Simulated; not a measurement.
# Y2Si2O7, PBE: a self-consistent calculation at fixed positions

Program: an electronic-structure code (development build), plane waves with its own PAW datasets. The cell is a slab in vacuum. It was generated, and needn't be a real material.

## Input

Lengths are in Å, energies in eV and positions fractional. Keys for the starting density, mixing and convergence are left out.

```yaml
crystal:
  lattice:
    - [6.845529, 0.0, 0.0]
    - [1.678429, -5.356147, 0.0]
    - [0.0, 0.0, 14.454651]
  atoms:
    - { symbol: "Y", position: [0.99645, 0.670894, 0.199671] }
    - { symbol: "Y", position: [0.349626, 0.321083, 0.033417] }
    - { symbol: Si, position: [0.887714, 0.186417, 0.060075] }
    - { symbol: Si, position: [0.45283, 0.75194, 0.168436] }
    - { symbol: O, position: [0.378799, 0.957435, 0.243685] }
    - { symbol: O, position: [0.668096, 0.390946, 0.01483] }
    - { symbol: O, position: [0.680931, 0.581274, 0.197088] }
    - { symbol: O, position: [0.846204, 0.048055, 0.155654] }
    - { symbol: O, position: [0.319118, 0.584421, 0.144271] }
    - { symbol: O, position: [0.490097, 0.922691, 0.067241] }
    - { symbol: O, position: [0.015112, 0.382842, 0.080295] }
kpoints:
  mp_grid: { grid: [3, 4, 1], shift: [0.0, 0.0, 0.0] }
magnetization:
  spin_polarized: false
scf:
  occupations: { method: fermi_dirac }
  lower_state_search: "off"
hamiltonian:
  pseudopotentials: { kind: paw }
  xc: pbe
basis:
  ecutwfc: 420
```

## Result

- Free energy: -12948.3207 eV per cell, -1177.1201 eV per atom (its zero depends on the PAW datasets)
- Energy extrapolated to zero smearing: -12948.2433 eV per cell
- Valence electrons: 72
- k-points at the start of the run: 7
- Spin: not polarised

Electrons near each atom are the smooth valence density's integral over a sphere (radii in Å: Y 1.40, Si 1.40, O 0.95). The spheres may overlap, only waves up to 11 Å⁻¹ are summed, and the values aren't ionic charges.

| Atom | Electrons |
|---|---|
| Y 1 | 8.81 |
| Y 2 | 8.91 |
| Si 3 | 5.57 |
| Si 4 | 7.48 |
| O 5 | 5.72 |
| O 6 | 5.64 |
| O 7 | 5.74 |
| O 8 | 5.73 |
| O 9 | 5.95 |
| O 10 | 5.64 |
| O 11 | 5.81 |

Long-wave Fourier components of the smooth valence density, as its integral over the cell times exp(-iG·r), in electrons:

| h k l | d, Å | Re | Im |
|---|---|---|---|
| 0 0 1 | 14.455 | 44.6 | -44.1 |
| 0 0 2 | 7.227 | 0.31 | -39.5 |
| 1 0 0 | 6.532 | -6.06 | -0.74 |
| 1 0 1 | 5.953 | -5.82 | 0.21 |
| 1 0 -1 | 5.953 | -4.66 | -0.34 |
| 0 1 0 | 5.356 | -8.58 | 0.68 |
| 0 1 1 | 5.022 | 1.54 | -5.43 |
| 0 1 -1 | 5.022 | -18.3 | -10.8 |
| 1 1 0 | 4.927 | -3.34 | -2.05 |
| 1 0 2 | 4.846 | -5.97 | -1.94 |
| 1 0 -2 | 4.846 | -6.19 | 0.35 |
| 0 0 3 | 4.818 | -9.73 | -9.25 |
| 1 1 1 | 4.663 | -3.11 | 3.76 |
| 1 1 -1 | 4.663 | 1.45 | -1.88 |

This state isn't known to be the ground state.
